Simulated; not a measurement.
# Ni4As4Se4, r2SCAN: a self-consistent calculation at fixed positions

Program: an electronic-structure code (development build), plane waves with its own PAW datasets. The cell is strained, with displaced atoms. It was generated, and needn't be a real material. It carries a charge of -2 e.

## Input

Lengths are in Å, energies in eV and positions fractional. Keys for the starting density, mixing and convergence are left out.

```yaml
crystal:
  lattice:
    - [5.851336, 0.04543, -0.016266]
    - [0.04543, 5.875876, 0.082842]
    - [-0.016266, 0.082842, 5.918308]
  atoms:
    - { symbol: Ni, position: [0.988754, 0.042193, 0.016449] }
    - { symbol: Ni, position: [0.504197, 0.022872, 0.454831] }
    - { symbol: Ni, position: [0.529103, 0.500816, 0.991409] }
    - { symbol: Ni, position: [0.002066, 0.495663, 0.528005] }
    - { symbol: As, position: [0.607248, 0.590081, 0.633313] }
    - { symbol: As, position: [0.900642, 0.383561, 0.108477] }
    - { symbol: As, position: [0.104814, 0.883232, 0.350877] }
    - { symbol: As, position: [0.383606, 0.096879, 0.875998] }
    - { symbol: Se, position: [0.406993, 0.381878, 0.380383] }
    - { symbol: Se, position: [0.116317, 0.62856, 0.846925] }
    - { symbol: Se, position: [0.836828, 0.097884, 0.597982] }
    - { symbol: Se, position: [0.640178, 0.870294, 0.097815] }
kpoints:
  mp_grid: { grid: [3, 3, 3], shift: [0.0, 0.0, 0.0] }
magnetization:
  spin_polarized: false
scf:
  occupations: { method: tetrahedron }
  lower_state_search: "off"
hamiltonian:
  pseudopotentials: { kind: paw }
  xc: r2scan
total_charge: -2
basis:
  ecutwfc: 500
```

## Result

- Free energy: -64726.9000 eV per cell, -5393.9083 eV per atom (its zero depends on the PAW datasets)
- Valence electrons: 198
- k-points at the start of the run: 14
- Spin: not polarised

Electrons near each atom are the smooth valence density's integral over a sphere (radii in Å: Ni 1.38, As 1.40, Se 1.40). The spheres may overlap, only waves up to 11 Å⁻¹ are summed, and the values aren't ionic charges.

| Atom | Electrons |
|---|---|
| Ni 1 | 18.22 |
| Ni 2 | 18.16 |
| Ni 3 | 18.05 |
| Ni 4 | 17.96 |
| As 5 | 14.39 |
| As 6 | 14.35 |
| As 7 | 14.21 |
| As 8 | 14.16 |
| Se 9 | 15.43 |
| Se 10 | 15.36 |
| Se 11 | 15.37 |
| Se 12 | 15.37 |

Long-wave Fourier components of the smooth valence density, as the integral over the cell of the density times exp(-iG·r), in electrons:

| h k l | d, Å | Re | Im |
|---|---|---|---|
| 0 0 1 | 5.917 | 1.54 | -0.44 |
| 0 1 0 | 5.874 | -0.02 | -4.75 |
| 1 0 0 | 5.851 | -1.65 | 9.26 |
| 0 1 1 | 4.228 | -1.49 | -7.56 |
| 1 1 0 | 4.178 | 2.69 | 4.27 |
| 1 0 -1 | 4.172 | 2.57 | 0.70 |
| 1 0 1 | 4.148 | 3.05 | 3.63 |
| 1 -1 0 | 4.113 | -1.02 | 0.34 |
| 0 1 -1 | 4.111 | 5.32 | 15.1 |
| 1 1 1 | 3.439 | 16.4 | -16.0 |
| 1 -1 -1 | 3.416 | 24.1 | 11.0 |
| 1 1 -1 | 3.388 | 18.4 | -14.4 |
| 1 -1 1 | 3.340 | 23.8 | -1.91 |
| 0 0 2 | 2.958 | 53.3 | 1.66 |

This state isn't known to be the ground state. Spin polarisation was switched off, and a magnetic state may lie much lower.
